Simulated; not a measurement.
# Dy4Pb2Pd4, PBE: a self-consistent calculation at fixed positions

Program: an electronic-structure code (development build), plane waves with its own PAW datasets. The cell is strained, with displaced atoms. It was generated, and needn't be a real material.

## Input

Lengths are in Å, energies in eV and positions fractional. Keys for the starting density, mixing and convergence are left out.

```yaml
crystal:
  lattice:
    - [7.593062, 0.001599, -0.004229]
    - [0.001599, 7.59543, -0.00346]
    - [-0.001996, -0.001633, 3.58046]
  atoms:
    - { symbol: Dy, position: [0.185618, 0.689238, 0.525766] }
    - { symbol: Dy, position: [0.323056, 0.200791, 0.469882] }
    - { symbol: Dy, position: [0.816571, 0.324541, 0.527331] }
    - { symbol: Dy, position: [0.676952, 0.829605, 0.512509] }
    - { symbol: Pb, position: [0.997191, 0.021009, 0.002724] }
    - { symbol: Pb, position: [0.484551, 0.498082, 0.99894] }
    - { symbol: Pd, position: [0.375771, 0.897976, 0.007651] }
    - { symbol: Pd, position: [0.108525, 0.39206, 0.958407] }
    - { symbol: Pd, position: [0.648558, 0.125213, 0.988901] }
    - { symbol: Pd, position: [0.87418, 0.632003, 0.040352] }
kpoints:
  mp_grid: { grid: [3, 3, 5], shift: [0.0, 0.0, 0.5] }
magnetization:
  spin_polarized: false
scf:
  occupations: { method: fermi_dirac }
  lower_state_search: "off"
hamiltonian:
  pseudopotentials: { kind: paw }
  xc: pbe
basis:
  ecutwfc: 420
```

## Result

- Free energy: -94118.0321 eV per cell, -9411.8032 eV per atom (its zero depends on the PAW datasets)
- Energy extrapolated to zero smearing: -94116.5090 eV per cell
- Valence electrons: 180
- k-points at the start of the run: 23
- Spin: not polarised

Electrons near each atom are the smooth valence density's integral over a sphere (radii in Å: Dy 1.40, Pb 1.40, Pd 1.40). The spheres may overlap, only waves up to 11 Å⁻¹ are summed, and the values aren't ionic charges.

| Atom | Electrons |
|---|---|
| Dy 1 | 18.03 |
| Dy 2 | 18.03 |
| Dy 3 | 18.12 |
| Dy 4 | 18.04 |
| Pb 5 | 12.19 |
| Pb 6 | 12.19 |
| Pd 7 | 17.44 |
| Pd 8 | 17.51 |
| Pd 9 | 17.53 |
| Pd 10 | 17.45 |

Long-wave Fourier components of the smooth valence density, as its integral over the cell times exp(-iG·r), in electrons:

| h k l | d, Å | Re | Im |
|---|---|---|---|
| 0 1 0 | 7.595 | 0.05 | -2.51 |
| 1 0 0 | 7.593 | 1.40 | 1.93 |
| 1 1 0 | 5.371 | -19.8 | 2.68 |
| 1 -1 0 | 5.369 | -23.0 | 3.28 |
| 0 2 0 | 3.798 | -15.4 | 2.51 |
| 2 0 0 | 3.796 | -20.6 | 3.31 |
| 0 0 1 | 3.580 | 13.5 | 3.46 |
| 1 2 0 | 3.397 | -1.01 | -4.33 |
| 2 1 0 | 3.397 | 1.61 | -1.64 |
| 1 -2 0 | 3.396 | 0.08 | 2.92 |
| 2 -1 0 | 3.395 | -8.13 | -1.25 |
| 1 0 -1 | 3.240 | 2.97 | -0.97 |
| 0 1 -1 | 3.240 | -0.35 | 1.72 |
| 0 1 1 | 3.237 | 3.60 | -3.38 |

This state isn't known to be the ground state.
